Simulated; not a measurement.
# Si5HfPt5, PBE: a self-consistent calculation at fixed positions

Program: an electronic-structure code (development build), plane waves with its own PAW datasets. The system is an isolated atom, molecule or cluster in a periodic box.

## Input

Lengths are in Å, energies in eV and positions fractional. Keys for the starting density, mixing and convergence are left out.

```yaml
crystal:
  lattice:
    - [15.332701, 0.0, 0.0]
    - [0.0, 15.332701, 0.0]
    - [0.0, 0.0, 15.332701]
  atoms:
    - { symbol: Si, position: [0.411423358, 0.378989827, 0.406526495] }
    - { symbol: Hf, position: [0.5, 0.5, 0.5] }
    - { symbol: Pt, position: [0.365502288, 0.378989827, 0.5537075] }
    - { symbol: Pt, position: [0.451384894, 0.5, 0.319789818] }
    - { symbol: Si, position: [0.405463824, 0.5, 0.640444176] }
    - { symbol: Si, position: [0.411423358, 0.621010173, 0.406526495] }
    - { symbol: Pt, position: [0.365502288, 0.621010173, 0.5537075] }
    - { symbol: Si, position: [0.615517003, 0.378989827, 0.526011646] }
    - { symbol: Pt, position: [0.569595933, 0.378989827, 0.378830641] }
    - { symbol: Si, position: [0.615517003, 0.621010173, 0.526011646] }
    - { symbol: Pt, position: [0.569595933, 0.621010173, 0.378830641] }
kpoints:
  mp_grid: { grid: [1, 1, 1], shift: [0.0, 0.0, 0.0] }
magnetization:
  spin_polarized: false
scf:
  occupations: { method: fermi_dirac, width: 0.0857 }
  lower_state_search: "off"
hamiltonian:
  pseudopotentials: { kind: paw }
  xc: pbe
basis:
  ecutwfc: 420
```

## Result

- Free energy: -81505.3745 eV per cell, -7409.5795 eV per atom (its zero depends on the PAW datasets)
- Energy extrapolated to zero smearing: -81505.2529 eV per cell
- Valence electrons: 136
- k-points at the start of the run: 1
- Spin: not polarised

Electrons near each atom are the smooth valence density's integral over a sphere (radii in Å: Si 1.40, Hf 1.40, Pt 1.40). The spheres may overlap, only waves up to 11 Å⁻¹ are summed, and the values aren't ionic charges.

| Atom | Electrons |
|---|---|
| Si 1 | 3.45 |
| Hf 2 | 24.19 |
| Pt 3 | 16.93 |
| Pt 4 | 17.04 |
| Si 5 | 3.32 |
| Si 6 | 3.45 |
| Pt 7 | 16.93 |
| Si 8 | 3.04 |
| Pt 9 | 16.94 |
| Si 10 | 3.04 |
| Pt 11 | 16.94 |

Long-wave Fourier components of the smooth valence density, as its integral over the cell times exp(-iG·r), in electrons:

| h k l | d, Å | Re | Im |
|---|---|---|---|
| 0 0 1 | 15.333 | -108 | -28.6 |
| 0 1 0 | 15.333 | -109 | 0.00 |
| 1 0 0 | 15.333 | -113 | -17.8 |
| 0 1 1 | 10.842 | 85.9 | 23.8 |
| 0 1 -1 | 10.842 | 85.9 | -23.8 |
| 1 0 1 | 10.842 | 101 | 44.7 |
| 1 0 -1 | 10.842 | 76.1 | -13.3 |
| 1 1 0 | 10.842 | 92.0 | 14.7 |
| 1 -1 0 | 10.842 | 92.0 | 14.7 |
| 1 1 1 | 8.852 | -79.9 | -36.1 |
| 1 1 -1 | 8.852 | -63.7 | 11.8 |
| 1 -1 1 | 8.852 | -79.9 | -36.1 |
| 1 -1 -1 | 8.852 | -63.7 | 11.8 |
| 0 0 2 | 7.666 | 49.2 | 26.0 |

This state isn't known to be the ground state.
